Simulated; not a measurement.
# Ag2O2I2, r2SCAN: a self-consistent calculation at fixed positions

Program: an electronic-structure code (development build), plane waves with its own PAW datasets. The cell is a known structure type with other elements put in, then strained and with its atoms displaced. It was generated, and needn't be a real material.

## Input

Lengths are in Å, energies in eV and positions fractional. Keys for the starting density, mixing and convergence are left out.

```yaml
crystal:
  lattice:
    - [3.704682, 0.034974, -0.037249]
    - [0.034974, 3.798985, 0.009309]
    - [-0.085381, 0.021337, 8.623227]
  atoms:
    - { symbol: Ag, position: [0.281278, 0.250791, 0.13119] }
    - { symbol: Ag, position: [0.73972, 0.733038, 0.861582] }
    - { symbol: O, position: [0.274295, 0.77025, 0.998126] }
    - { symbol: O, position: [0.750408, 0.235441, 0.99943] }
    - { symbol: I, position: [0.247233, 0.230537, 0.677325] }
    - { symbol: I, position: [0.727989, 0.716304, 0.321646] }
kpoints:
  mp_grid: { grid: [5, 5, 2], shift: [0.5, 0.5, 0.0] }
magnetization:
  spin_polarized: false
scf:
  occupations: { method: gaussian, width: 0.0116 }
  lower_state_search: "off"
hamiltonian:
  pseudopotentials: { kind: paw }
  xc: r2scan
basis:
  ecutwfc: 500
```

## Result

- Free energy: -31393.8183 eV per cell, -5232.3031 eV per atom (its zero depends on the PAW datasets)
- Energy extrapolated to zero smearing: -31393.8179 eV per cell
- Valence electrons: 84
- k-points at the start of the run: 26
- Spin: not polarised

Electrons near each atom are the smooth valence density's integral over a sphere (radii in Å: Ag 1.40, O 0.95, I 1.40). The spheres may overlap, only waves up to 11 Å⁻¹ are summed, and the values aren't ionic charges.

| Atom | Electrons |
|---|---|
| Ag 1 | 18.04 |
| Ag 2 | 18.00 |
| O 3 | 5.50 |
| O 4 | 5.50 |
| I 5 | 15.01 |
| I 6 | 15.01 |

Long-wave Fourier components of the smooth valence density, as its integral over the cell times exp(-iG·r), in electrons:

| h k l | d, Å | Re | Im |
|---|---|---|---|
| 0 0 1 | 8.622 | 21.5 | 0.58 |
| 0 0 2 | 4.311 | -9.18 | -0.10 |
| 0 1 0 | 3.798 | -1.59 | -0.26 |
| 1 0 0 | 3.704 | -5.88 | 0.20 |
| 0 1 1 | 3.483 | -0.12 | 1.94 |
| 0 1 -1 | 3.469 | 1.09 | -2.71 |
| 1 0 -1 | 3.428 | -2.30 | -2.97 |
| 1 0 1 | 3.378 | -2.69 | 2.70 |
| 0 0 3 | 2.874 | 7.35 | -0.98 |
| 0 1 2 | 2.857 | -37.3 | -4.82 |
| 0 1 -2 | 2.843 | 40.5 | 2.59 |
| 1 0 -2 | 2.837 | 39.0 | -1.48 |
| 1 0 2 | 2.782 | -37.5 | -0.69 |
| 1 1 0 | 2.677 | -32.2 | -4.78 |

This state isn't known to be the ground state.
